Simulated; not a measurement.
# Mn2S4Sr2, r2SCAN +U: a self-consistent calculation at fixed positions

Program: an electronic-structure code (development build), plane waves with its own PAW datasets. The cell is a known structure type with other elements put in, at an estimated volume. It was generated, and needn't be a real material.

## Input

Lengths are in Å, energies in eV and positions fractional. Keys for the starting density, mixing and convergence are left out.

```yaml
crystal:
  lattice:
    - [3.68521504, 0.0, 0.0]
    - [-1.84260752, 3.19149235, 0.0]
    - [0.0, 0.0, 12.32528745]
  atoms:
    - { symbol: Mn, position: [0.0, 0.0, 0.0], spin: 4.5 }
    - { symbol: Mn, position: [0.0, 0.0, 0.5], spin: -4.5 }
    - { symbol: S, position: [0.3333, 0.6667, 0.125] }
    - { symbol: S, position: [0.3333, 0.6667, 0.625] }
    - { symbol: S, position: [0.6667, 0.3333, 0.375] }
    - { symbol: S, position: [0.6667, 0.3333, 0.875] }
    - { symbol: Sr, position: [0.0, 0.0, 0.25] }
    - { symbol: Sr, position: [0.0, 0.0, 0.75] }
kpoints:
  mp_grid: { grid: [6, 6, 2], shift: [0.0, 0.0, 0.0] }
magnetization:
  spin_polarized: true
scf:
  occupations: { method: fermi_dirac, width: 0.0391 }
hamiltonian:
  pseudopotentials: { kind: paw }
  xc: r2scan
  hubbard:
    projectors: all-electron-ortho-atomic
    sites: [{ species: Mn, l: d, u_eff: 5.99 }]
basis:
  ecutwfc: 500
```

## Result

- Free energy: -18549.0919 eV per cell, -2318.6365 eV per atom (its zero depends on the PAW datasets)
- Energy extrapolated to zero smearing: -18549.0919 eV per cell
- Valence electrons: 74
- k-points at the start of the run: 26
- Spin: collinear
- Total spin moment of the cell: about 0.0 μB

Electrons near each atom are the smooth valence density's integral over a sphere (radii in Å: Mn 1.40, S 1.32, Sr 1.40). The spheres may overlap, only waves up to 11 Å⁻¹ are summed, and the values aren't ionic charges. The spin moments are the program's own, from other spheres that don't overlap.

| Atom | Electrons | Spin moment, μB |
|---|---|---|
| Mn 1 | 13.86 | 4.58 |
| Mn 2 | 13.86 | -4.58 |
| S 3 | 5.63 | 0.02 |
| S 4 | 5.63 | -0.02 |
| S 5 | 5.63 | -0.02 |
| S 6 | 5.63 | 0.02 |
| Sr 7 | 8.49 | 0.00 |
| Sr 8 | 8.49 | 0.00 |

Long-wave Fourier components of the smooth valence density, as its integral over the cell times exp(-iG·r), in electrons:

| h k l | d, Å | Re | Im |
|---|---|---|---|
| 0 0 2 | 6.163 | 10.7 | 0.00 |
| 0 1 0 | 3.192 | 25.3 | 0.00 |
| 1 0 0 | 3.192 | 25.3 | 0.00 |
| 1 -1 0 | 3.192 | 25.3 | 0.00 |
| 0 0 4 | 3.081 | 19.0 | 0.00 |
| 0 1 2 | 2.834 | 19.6 | 0.00 |
| 0 1 -2 | 2.834 | 2.60 | 0.00 |
| 1 0 2 | 2.834 | 2.60 | 0.00 |
| 1 0 -2 | 2.834 | 19.6 | 0.00 |
| 1 -1 2 | 2.834 | 19.6 | 0.00 |
| 1 -1 -2 | 2.834 | 2.60 | 0.00 |
| 0 1 4 | 2.217 | 24.9 | 0.00 |
| 0 1 -4 | 2.217 | 25.3 | 0.00 |
| 1 0 4 | 2.217 | 25.3 | 0.00 |

This state isn't known to be the ground state.
